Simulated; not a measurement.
# O6CaBa2W, r2SCANh: a self-consistent calculation at fixed positions

Program: an electronic-structure code (development build), plane waves with its own PAW datasets. The cell matches entry 1529016 of the Crystallography Open Database, at 1.029 times its volume per atom.

## Input

Lengths are in Å, energies in eV and positions fractional. Keys for the starting density, mixing and convergence are left out.

```yaml
crystal:
  lattice:
    - [0.0, 5.986096, 0.0]
    - [5.986096, 0.0, 0.0]
    - [2.993048, 2.993048, -4.238217]
  atoms:
    - { symbol: O, position: [0.275, 0.211, 0.0] }
    - { symbol: O, position: [0.211, 0.725, 0.0] }
    - { symbol: O, position: [0.725, 0.789, 0.0] }
    - { symbol: O, position: [0.789, 0.275, 0.0] }
    - { symbol: Ca, position: [0.5, 0.5, 0.0] }
    - { symbol: Ba, position: [0.75, 0.25, 0.5] }
    - { symbol: Ba, position: [0.25, 0.75, 0.5] }
    - { symbol: W, position: [0.0, 0.0, 0.0] }
    - { symbol: O, position: [0.223, 0.223, 0.554] }
    - { symbol: O, position: [0.777, 0.777, 0.446] }
kpoints:
  mp_grid: { grid: [2, 2, 3], shift: [0, 0, 0] }
magnetization:
  spin_polarized: false
scf:
  occupations: { method: cold, width: 0.0153 }
hamiltonian:
  pseudopotentials: { kind: paw }
  xc: r2scanh
basis:
  ecutwfc: 500
```

## Result

The hybrid ran on the mesh above. Its free energy and density were then corrected to a 4×4×4 mesh, by adding the change that an r2SCAN run showed between the two meshes.

- Free energy: -27570.6378 eV per cell, -2757.0638 eV per atom (its zero depends on the PAW datasets)
- Valence electrons: 80
- k-points at the start of the run: 8
- Spin: not polarised

Electrons near each atom are the smooth valence density's integral over a sphere (radii in Å: O 0.95, Ca 1.40, Ba 1.40, W 1.40). The spheres may overlap, only waves up to 11 Å⁻¹ are summed, and the values aren't ionic charges.

| Atom | Electrons |
|---|---|
| O 1 | 5.70 |
| O 2 | 5.70 |
| O 3 | 5.70 |
| O 4 | 5.70 |
| Ca 5 | 8.87 |
| Ba 6 | 7.34 |
| Ba 7 | 7.34 |
| W 8 | 12.80 |
| O 9 | 5.76 |
| O 10 | 5.76 |

Long-wave Fourier components of the smooth valence density, as the integral over the cell of the density times exp(-iG·r), in electrons:

| h k l | d, Å | Re | Im |
|---|---|---|---|
| 0 1 0 | 4.890 | 5.45 | 0.00 |
| 1 0 0 | 4.890 | 5.45 | 0.00 |
| 0 1 1 | 4.890 | 5.45 | 0.00 |
| 1 0 1 | 4.890 | 5.45 | 0.00 |
| 0 0 1 | 4.238 | 17.0 | 0.00 |
| 1 1 1 | 4.233 | 15.4 | 0.00 |
| 1 -1 0 | 4.233 | 15.4 | 0.00 |
| 1 1 0 | 2.995 | 10.2 | 0.00 |
| 1 -1 1 | 2.995 | 10.2 | 0.00 |
| 1 -1 -1 | 2.995 | 10.2 | 0.00 |
| 1 1 2 | 2.995 | 10.2 | 0.00 |
| 0 2 1 | 2.993 | 11.9 | 0.00 |
| 2 0 1 | 2.993 | 11.9 | 0.00 |
| 0 1 2 | 2.555 | -2.41 | 0.00 |

This state isn't known to be the ground state.
